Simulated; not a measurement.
# C2H4, BLYP: a self-consistent calculation at fixed positions

Program: an electronic-structure code (development build), plane waves with its own PAW datasets. The system is an isolated atom, molecule or cluster in a periodic box.

## Input

Lengths are in Å, energies in eV and positions fractional. Keys for the starting density, mixing and convergence are left out.

```yaml
crystal:
  lattice:
    - [11.538595, 0.0, 0.0]
    - [0.0, 11.255224, 0.0]
    - [0.0, 0.0, 11.155628]
  atoms:
    - { symbol: C, position: [0.491110812, 0.550188415, 0.463392717] }
    - { symbol: C, position: [0.509283888, 0.452065797, 0.53058689] }
    - { symbol: H, position: [0.403364621, 0.586479914, 0.466460524] }
    - { symbol: H, position: [0.555328694, 0.586137396, 0.417211919] }
    - { symbol: H, position: [0.44108199, 0.413520086, 0.582788081] }
    - { symbol: H, position: [0.596635379, 0.415345781, 0.532703511] }
kpoints:
  mp_grid: { grid: [1, 1, 1], shift: [0.0, 0.0, 0.0] }
magnetization:
  spin_polarized: false
scf:
  occupations: { method: methfessel_paxton, width: 0.0302 }
  lower_state_search: "off"
hamiltonian:
  pseudopotentials: { kind: paw }
  xc: blyp
basis:
  ecutwfc: 420
```

## Result

- Free energy: -567.2044 eV per cell, -94.5341 eV per atom (its zero depends on the PAW datasets)
- Energy extrapolated to zero smearing: -567.2044 eV per cell
- Valence electrons: 12
- k-points at the start of the run: 1
- Spin: not polarised

Electrons near each atom are the smooth valence density's integral over a sphere (radii in Å: C 1.06, H 0.66). The spheres may overlap, only waves up to 11 Å⁻¹ are summed, and the values aren't ionic charges.

| Atom | Electrons |
|---|---|
| C 1 | 4.63 |
| C 2 | 4.54 |
| H 3 | 0.87 |
| H 4 | 1.01 |
| H 5 | 0.90 |
| H 6 | 0.88 |

Long-wave Fourier components of the smooth valence density, as its integral over the cell times exp(-iG·r), in electrons:

| h k l | d, Å | Re | Im |
|---|---|---|---|
| 1 0 0 | 11.539 | -11.1 | -0.01 |
| 0 1 0 | 11.255 | -10.7 | 0.06 |
| 0 0 1 | 11.156 | -11.1 | -0.15 |
| 1 1 0 | 8.057 | 10.2 | -0.05 |
| 1 -1 0 | 8.057 | 9.59 | 0.06 |
| 1 0 1 | 8.020 | 10.3 | 0.15 |
| 1 0 -1 | 8.020 | 10.3 | -0.14 |
| 0 1 1 | 7.923 | 10.9 | 0.09 |
| 0 1 -1 | 7.923 | 8.76 | -0.18 |
| 1 1 1 | 6.532 | -10.5 | -0.09 |
| 1 1 -1 | 6.532 | -8.53 | 0.19 |
| 1 -1 1 | 6.532 | -7.81 | -0.17 |
| 1 -1 -1 | 6.532 | -9.85 | 0.07 |
| 2 0 0 | 5.769 | 8.92 | 0.02 |

This state isn't known to be the ground state.
